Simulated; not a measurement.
# Mn4Ta4Dy4, PBE: a self-consistent calculation at fixed positions

Program: an electronic-structure code (development build), plane waves with its own PAW datasets. The cell is a known structure type with other elements put in, then strained and with its atoms displaced. It was generated, and needn't be a real material.

## Input

Lengths are in Å, energies in eV and positions fractional. Keys for the starting density, mixing and convergence are left out.

```yaml
crystal:
  lattice:
    - [7.199323, -0.019253, -0.008756]
    - [-0.011227, 4.272439, -0.032566]
    - [-0.010157, -0.064782, 8.350808]
  atoms:
    - { symbol: Mn, position: [0.14777, 0.255726, 0.049446] }
    - { symbol: Mn, position: [0.346853, 0.735547, 0.56672] }
    - { symbol: Mn, position: [0.634627, 0.244978, 0.463104] }
    - { symbol: Mn, position: [0.834816, 0.772791, 0.960318] }
    - { symbol: Ta, position: [0.266393, 0.226839, 0.350891] }
    - { symbol: Ta, position: [0.213608, 0.721482, 0.875428] }
    - { symbol: Ta, position: [0.762957, 0.229626, 0.145543] }
    - { symbol: Ta, position: [0.717005, 0.752027, 0.616916] }
    - { symbol: Dy, position: [0.025956, 0.22426, 0.715034] }
    - { symbol: Dy, position: [0.464767, 0.762746, 0.193346] }
    - { symbol: Dy, position: [0.521474, 0.26045, 0.832714] }
    - { symbol: Dy, position: [0.986971, 0.765263, 0.317654] }
kpoints:
  mp_grid: { grid: [3, 4, 2], shift: [0.5, 0.5, 0.5] }
magnetization:
  spin_polarized: false
scf:
  occupations: { method: fermi_dirac }
  lower_state_search: "off"
hamiltonian:
  pseudopotentials: { kind: paw }
  xc: pbe
basis:
  ecutwfc: 420
```

## Result

- Free energy: -97724.4237 eV per cell, -8143.7020 eV per atom (its zero depends on the PAW datasets)
- Energy extrapolated to zero smearing: -97722.7940 eV per cell
- Valence electrons: 192
- k-points at the start of the run: 12
- Spin: not polarised

Electrons near each atom are the smooth valence density's integral over a sphere (radii in Å: Mn 1.40, Ta 1.40, Dy 1.40). The spheres may overlap, only waves up to 11 Å⁻¹ are summed, and the values aren't ionic charges.

| Atom | Electrons |
|---|---|
| Mn 1 | 14.53 |
| Mn 2 | 14.33 |
| Mn 3 | 14.49 |
| Mn 4 | 14.40 |
| Ta 5 | 11.18 |
| Ta 6 | 11.25 |
| Ta 7 | 11.14 |
| Ta 8 | 11.16 |
| Dy 9 | 18.01 |
| Dy 10 | 18.05 |
| Dy 11 | 17.95 |
| Dy 12 | 18.02 |

Long-wave Fourier components of the smooth valence density, as its integral over the cell times exp(-iG·r), in electrons:

| h k l | d, Å | Re | Im |
|---|---|---|---|
| 0 0 1 | 8.350 | 4.32 | -1.04 |
| 1 0 0 | 7.199 | -1.50 | -3.11 |
| 1 0 -1 | 5.459 | 10.0 | -1.63 |
| 1 0 1 | 5.446 | 8.69 | -0.76 |
| 0 1 0 | 4.272 | 5.83 | -0.03 |
| 0 0 2 | 4.175 | -7.40 | 3.26 |
| 0 1 -1 | 3.827 | -15.9 | -1.01 |
| 0 1 1 | 3.780 | 14.9 | -8.40 |
| 1 -1 0 | 3.683 | 3.58 | 2.93 |
| 1 1 0 | 3.665 | 4.50 | 4.45 |
| 1 0 -2 | 3.616 | -8.95 | 2.59 |
| 1 0 2 | 3.608 | -1.04 | 10.4 |
| 2 0 0 | 3.600 | 9.90 | -5.38 |
| 1 -1 1 | 3.384 | 7.99 | 7.03 |

This state isn't known to be the ground state.
